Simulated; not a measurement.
# TlSc3B, revPBE: a self-consistent calculation at fixed positions

Program: an electronic-structure code (development build), plane waves with its own PAW datasets. The cell is disordered. It was generated, and needn't be a real material.

## Input

Lengths are in Å, energies in eV and positions fractional. Keys for the starting density, mixing and convergence are left out.

```yaml
crystal:
  lattice:
    - [4.065178, 0.433933, 0.982678]
    - [0.012095, 4.454681, 0.953917]
    - [-0.162874, -0.607333, 5.103745]
  atoms:
    - { symbol: Tl, position: [0.857945, 0.982981, 0.540569] }
    - { symbol: Sc, position: [0.796531, 0.561291, 0.204593] }
    - { symbol: Sc, position: [0.184088, 0.025007, 0.008954] }
    - { symbol: Sc, position: [0.5163, 0.503492, 0.749254] }
    - { symbol: B, position: [0.316754, 0.205388, 0.468183] }
kpoints:
  mp_grid: { grid: [5, 4, 4], shift: [0.0, 0.5, 0.0] }
magnetization:
  spin_polarized: false
scf:
  occupations: { method: fermi_dirac, width: 0.062 }
  lower_state_search: "off"
hamiltonian:
  pseudopotentials: { kind: paw }
  xc: revpbe
basis:
  ecutwfc: 420
```

## Result

- Free energy: -18024.8100 eV per cell, -3604.9620 eV per atom (its zero depends on the PAW datasets)
- Energy extrapolated to zero smearing: -18024.7693 eV per cell
- Valence electrons: 49
- k-points at the start of the run: 40
- Spin: not polarised

Electrons near each atom are the smooth valence density's integral over a sphere (radii in Å: Tl 1.40, Sc 1.40, B 1.15). The spheres may overlap, only waves up to 11 Å⁻¹ are summed, and the values aren't ionic charges.

| Atom | Electrons |
|---|---|
| Tl 1 | 11.72 |
| Sc 2 | 9.66 |
| Sc 3 | 9.69 |
| Sc 4 | 9.77 |
| B 5 | 2.55 |

Long-wave Fourier components of the smooth valence density, as its integral over the cell times exp(-iG·r), in electrons:

| h k l | d, Å | Re | Im |
|---|---|---|---|
| 0 0 1 | 5.039 | -0.92 | 2.00 |
| 0 1 0 | 4.493 | 2.24 | 0.93 |
| 1 0 0 | 4.089 | 2.47 | 6.27 |
| 1 0 1 | 3.494 | 2.84 | -16.9 |
| 0 1 1 | 3.468 | -1.10 | 1.13 |
| 1 1 0 | 3.256 | 6.65 | -5.93 |
| 0 1 -1 | 3.249 | -4.43 | -0.30 |
| 1 1 1 | 3.006 | -7.51 | -2.25 |
| 1 0 -1 | 2.930 | -3.65 | -1.11 |
| 1 -1 0 | 2.836 | 15.4 | -7.72 |
| 1 -1 1 | 2.563 | -7.88 | -3.58 |
| 1 1 -1 | 2.526 | 3.19 | -20.4 |
| 0 0 2 | 2.519 | 1.11 | -5.88 |
| 1 -1 -1 | 2.389 | 4.30 | -13.8 |

This state isn't known to be the ground state.
